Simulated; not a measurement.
# Ni2S2, PBEsol +U: a self-consistent calculation at fixed positions

Program: an electronic-structure code (development build), plane waves with its own PAW datasets. The cell is a crystal's, with a point defect. It was generated, and needn't be a real material.

## Input

Lengths are in Å, energies in eV and positions fractional. Keys for the starting density, mixing and convergence are left out.

```yaml
crystal:
  lattice:
    - [-0.005682, 3.923991, -0.028461]
    - [3.971325, -0.005682, -0.015745]
    - [2.009333, 2.007077, -6.416219]
  atoms:
    - { symbol: Ni, position: [0.746603, 0.255755, 0.492912], spin: 2, spin_axis: [-0.00153, 0.64006, -0.76832] }
    - { symbol: Ni, position: [0.247369, 0.741493, 0.501909], spin: 2, spin_axis: [-0.37408, 0.89934, -0.2264] }
    - { symbol: S, position: [0.370548, 0.364667, 0.274355] }
    - { symbol: S, position: [0.646088, 0.636166, 0.714553] }
kpoints:
  mp_grid: { grid: [5, 5, 3], shift: [0.5, 0.0, 0.5] }
magnetization:
  noncollinear: true
  spin_orbit: false
scf:
  occupations: { method: cold, width: 0.0435 }
hamiltonian:
  pseudopotentials: { kind: paw }
  xc: pbesol
  hubbard:
    projectors: all-electron-ortho-atomic
    sites: [{ species: Ni, l: d, u_eff: 2.11 }]
basis:
  ecutwfc: 420
```

## Result

- Free energy: -13377.3241 eV per cell, -3344.3310 eV per atom (its zero depends on the PAW datasets)
- Energy extrapolated to zero smearing: -13377.3244 eV per cell
- Valence electrons: 48
- k-points at the start of the run: 75
- Spin: spinor wavefunctions
- Total spin moment of the cell: about (-0.6, 2.4, -1.6) μB

Electrons near each atom are the smooth valence density's integral over a sphere (radii in Å: Ni 1.38, S 1.32). The spheres may overlap, only waves up to 11 Å⁻¹ are summed, and the values aren't ionic charges. The spin moments are the program's own, under a smooth weight round each atom that overlaps its neighbours', so an atom can show some of a neighbour's spin and they needn't add up to the total.

| Atom | Electrons | Spin moment (x, y, z), μB |
|---|---|---|
| Ni 1 | 17.40 | -0.20, 0.85, -0.56 |
| Ni 2 | 17.40 | -0.20, 0.85, -0.56 |
| S 3 | 5.15 | -0.06, 0.25, -0.17 |
| S 4 | 5.18 | -0.06, 0.25, -0.16 |

Eigenvalues of the Hubbard occupation matrices (spin and orbital together):

- Ni 1 3d: 0.62 0.76 0.79 0.81 0.88 0.95 0.96 0.97 0.99 0.99
- Ni 2 3d: 0.62 0.77 0.78 0.81 0.88 0.95 0.96 0.97 0.99 0.99

Long-wave Fourier components of the smooth valence density, as its integral over the cell times exp(-iG·r), in electrons:

| h k l | d, Å | Re | Im |
|---|---|---|---|
| 0 0 1 | 6.393 | -35.2 | -0.61 |
| 0 1 1 | 3.801 | -3.83 | -0.13 |
| 0 1 0 | 3.784 | -5.93 | 0.00 |
| 1 0 1 | 3.767 | -3.44 | 0.11 |
| 1 0 0 | 3.736 | -4.52 | 0.23 |
| 0 0 2 | 3.197 | 22.6 | 0.54 |
| 0 1 2 | 2.917 | 4.62 | 0.30 |
| 1 0 2 | 2.908 | 2.68 | -0.01 |
| 0 1 -1 | 2.894 | 6.09 | -0.17 |
| 1 0 -1 | 2.866 | 3.38 | -0.35 |
| 1 -1 0 | 2.795 | -21.7 | -0.50 |
| 1 1 1 | 2.787 | -21.6 | -1.24 |
| 1 1 2 | 2.570 | 24.0 | 1.49 |
| 1 -1 1 | 2.566 | 24.2 | 0.68 |

This state isn't known to be the ground state.
